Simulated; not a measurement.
# SrO6SiS, PBE: a self-consistent calculation at fixed positions

Program: an electronic-structure code (development build), plane waves with its own PAW datasets. The cell is a known structure type with other elements put in, then strained and with its atoms displaced. It was generated, and needn't be a real material.

## Input

Lengths are in Å, energies in eV and positions fractional. Keys for the starting density, mixing and convergence are left out.

```yaml
crystal:
  lattice:
    - [2.389069, 4.221484, 0.052027]
    - [-2.453989, 4.258966, 0.013799]
    - [0.040781, 0.040543, 5.278122]
  atoms:
    - { symbol: Sr, position: [0.049118, 0.941617, 0.024018] }
    - { symbol: O, position: [0.407206, 0.575225, 0.326288] }
    - { symbol: O, position: [0.954809, 0.385577, 0.328962] }
    - { symbol: O, position: [0.65531, 0.986227, 0.300059] }
    - { symbol: O, position: [0.984715, 0.616635, 0.675001] }
    - { symbol: O, position: [0.606464, 0.451617, 0.67765] }
    - { symbol: O, position: [0.357217, 0.990432, 0.657332] }
    - { symbol: Si, position: [0.652694, 0.634212, 0.490999] }
    - { symbol: S, position: [0.343188, 0.305156, 0.47746] }
kpoints:
  mp_grid: { grid: [4, 4, 4], shift: [0.5, 0.5, 0.5] }
magnetization:
  spin_polarized: false
scf:
  occupations: { method: fermi_dirac }
  lower_state_search: "off"
hamiltonian:
  pseudopotentials: { kind: paw }
  xc: pbe
basis:
  ecutwfc: 420
```

## Result

- Free energy: -8483.8992 eV per cell, -942.6555 eV per atom (its zero depends on the PAW datasets)
- Energy extrapolated to zero smearing: -8483.8979 eV per cell
- Valence electrons: 56
- k-points at the start of the run: 32
- Spin: not polarised

Electrons near each atom are the smooth valence density's integral over a sphere (radii in Å: Sr 1.40, O 0.95, Si 1.40, S 1.32). The spheres may overlap, only waves up to 11 Å⁻¹ are summed, and the values aren't ionic charges.

| Atom | Electrons |
|---|---|
| Sr 1 | 8.09 |
| O 2 | 5.96 |
| O 3 | 5.85 |
| O 4 | 5.70 |
| O 5 | 5.66 |
| O 6 | 5.96 |
| O 7 | 5.74 |
| Si 8 | 8.71 |
| S 9 | 6.46 |

Long-wave Fourier components of the smooth valence density, as its integral over the cell times exp(-iG·r), in electrons:

| h k l | d, Å | Re | Im |
|---|---|---|---|
| 0 0 1 | 5.277 | -14.2 | -2.19 |
| 1 1 0 | 4.239 | 0.80 | -1.48 |
| 0 1 0 | 4.233 | -3.61 | 1.99 |
| 1 0 0 | 4.177 | -1.22 | -0.67 |
| 1 1 1 | 3.330 | 11.1 | 0.23 |
| 0 1 -1 | 3.312 | 11.9 | 4.24 |
| 1 0 1 | 3.310 | 10.7 | -0.68 |
| 0 1 1 | 3.292 | 7.34 | 1.23 |
| 1 1 -1 | 3.280 | 5.08 | 2.85 |
| 1 0 -1 | 3.242 | 6.27 | -0.41 |
| 0 0 2 | 2.639 | -8.36 | -1.82 |
| 1 2 0 | 2.458 | -7.07 | 3.42 |
| 2 1 0 | 2.425 | -6.13 | -1.49 |
| 1 -1 0 | 2.421 | -1.89 | -3.16 |

This state isn't known to be the ground state.
